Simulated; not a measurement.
# IrO6Ba2La, r2SCAN: a self-consistent calculation at fixed positions

Program: an electronic-structure code (development build), plane waves with its own PAW datasets. The cell is a known structure type with other elements put in, at an estimated volume. It was generated, and needn't be a real material.

## Input

Lengths are in Å, energies in eV and positions fractional. Keys for the starting density, mixing and convergence are left out.

```yaml
crystal:
  lattice:
    - [0.0, 4.225397, 4.225397]
    - [4.225397, 0.0, 4.225397]
    - [4.225397, 4.225397, 0.0]
  atoms:
    - { symbol: Ir, position: [0.5, 0.5, 0.5] }
    - { symbol: O, position: [0.7326, 0.2674, 0.2674] }
    - { symbol: O, position: [0.2674, 0.7326, 0.2674] }
    - { symbol: O, position: [0.2674, 0.7326, 0.7326] }
    - { symbol: O, position: [0.7326, 0.2674, 0.7326] }
    - { symbol: O, position: [0.2674, 0.2674, 0.7326] }
    - { symbol: O, position: [0.7326, 0.7326, 0.2674] }
    - { symbol: Ba, position: [0.25, 0.25, 0.25] }
    - { symbol: Ba, position: [0.75, 0.75, 0.75] }
    - { symbol: La, position: [0.0, 0.0, 0.0] }
kpoints:
  mp_grid: { grid: [4, 4, 4], shift: [0.0, 0.0, 0.0] }
magnetization:
  spin_polarized: false
scf:
  occupations: { method: fermi_dirac }
  lower_state_search: "off"
hamiltonian:
  pseudopotentials: { kind: paw }
  xc: r2scan
basis:
  ecutwfc: 500
```

## Result

- Free energy: -33563.0900 eV per cell, -3356.3090 eV per atom (its zero depends on the PAW datasets)
- Energy extrapolated to zero smearing: -33562.9734 eV per cell
- Valence electrons: 84
- k-points at the start of the run: 8
- Spin: not polarised

Electrons near each atom are the smooth valence density's integral over a sphere (radii in Å: Ir 1.40, O 0.95, Ba 1.40, La 1.40). The spheres may overlap, only waves up to 11 Å⁻¹ are summed, and the values aren't ionic charges.

| Atom | Electrons |
|---|---|
| Ir 1 | 16.66 |
| O 2 | 5.73 |
| O 3 | 5.73 |
| O 4 | 5.73 |
| O 5 | 5.73 |
| O 6 | 5.73 |
| O 7 | 5.73 |
| Ba 8 | 7.34 |
| Ba 9 | 7.34 |
| La 10 | 8.61 |

Long-wave Fourier components of the smooth valence density, as the integral over the cell of the density times exp(-iG·r), in electrons:

| h k l | d, Å | Re | Im |
|---|---|---|---|
| 0 0 1 | 4.879 | -9.74 | 0.00 |
| 0 1 0 | 4.879 | -9.74 | 0.00 |
| 1 0 0 | 4.879 | -9.74 | 0.00 |
| 1 1 1 | 4.879 | -9.74 | 0.00 |
| 0 1 1 | 4.225 | 18.7 | 0.00 |
| 1 0 1 | 4.225 | 18.7 | 0.00 |
| 1 1 0 | 4.225 | 18.7 | 0.00 |
| 0 1 -1 | 2.988 | 11.8 | 0.00 |
| 1 0 -1 | 2.988 | 11.8 | 0.00 |
| 1 1 2 | 2.988 | 11.8 | 0.00 |
| 1 2 1 | 2.988 | 11.8 | 0.00 |
| 1 -1 0 | 2.988 | 11.8 | 0.00 |
| 2 1 1 | 2.988 | 11.8 | 0.00 |
| 1 1 -1 | 2.548 | -4.35 | 0.00 |

This state isn't known to be the ground state.
